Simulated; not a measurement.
# Si2DyAu2, PBE: a self-consistent calculation at fixed positions

Program: an electronic-structure code (development build), plane waves with its own PAW datasets. The cell matches entry 1510391 of the Crystallography Open Database, at 0.990 times its volume per atom.

## Input

Lengths are in Å, energies in eV and positions fractional. Keys for the starting density, mixing and convergence are left out.

```yaml
crystal:
  lattice:
    - [0.0, 4.203531, 0.0]
    - [4.203531, 0.0, 0.0]
    - [2.101765, 2.101765, -5.057591]
  atoms:
    - { symbol: Si, position: [0.39, 0.39, 0.22] }
    - { symbol: Si, position: [0.61, 0.61, 0.78] }
    - { symbol: Dy, position: [0.0, 0.0, 0.0] }
    - { symbol: Au, position: [0.75, 0.25, 0.5] }
    - { symbol: Au, position: [0.25, 0.75, 0.5] }
kpoints:
  mp_grid: { grid: [5, 5, 4], shift: [0.5, 0.5, 0.0] }
magnetization:
  spin_polarized: false
scf:
  occupations: { method: fermi_dirac }
  lower_state_search: "off"
hamiltonian:
  pseudopotentials: { kind: paw }
  xc: pbe
basis:
  ecutwfc: 420
```

## Result

- Free energy: -38174.9280 eV per cell, -7634.9856 eV per atom (its zero depends on the PAW datasets)
- Energy extrapolated to zero smearing: -38174.5350 eV per cell
- Valence electrons: 66
- k-points at the start of the run: 33
- Spin: not polarised

Electrons near each atom are the smooth valence density's integral over a sphere (radii in Å: Si 1.40, Dy 1.40, Au 1.40). The spheres may overlap, only waves up to 11 Å⁻¹ are summed, and the values aren't ionic charges.

| Atom | Electrons |
|---|---|
| Si 1 | 3.73 |
| Si 2 | 3.73 |
| Dy 3 | 17.89 |
| Au 4 | 18.08 |
| Au 5 | 18.08 |

Long-wave Fourier components of the smooth valence density, as its integral over the cell times exp(-iG·r), in electrons:

| h k l | d, Å | Re | Im |
|---|---|---|---|
| 0 0 1 | 5.058 | -14.1 | 0.00 |
| 0 1 0 | 3.882 | 11.9 | 0.00 |
| 0 1 1 | 3.882 | 11.9 | 0.00 |
| 1 0 0 | 3.882 | 11.9 | 0.00 |
| 1 0 1 | 3.882 | 11.9 | 0.00 |
| 1 1 1 | 2.972 | -8.57 | 0.00 |
| 1 -1 0 | 2.972 | -8.57 | 0.00 |
| 0 1 2 | 2.630 | 12.0 | 0.00 |
| 0 1 -1 | 2.630 | 12.0 | 0.00 |
| 1 0 2 | 2.630 | 12.0 | 0.00 |
| 1 0 -1 | 2.630 | 12.0 | 0.00 |
| 1 1 0 | 2.563 | 31.4 | 0.00 |
| 1 1 2 | 2.563 | 31.4 | 0.00 |
| 1 -1 1 | 2.563 | 31.4 | 0.00 |

This state isn't known to be the ground state.
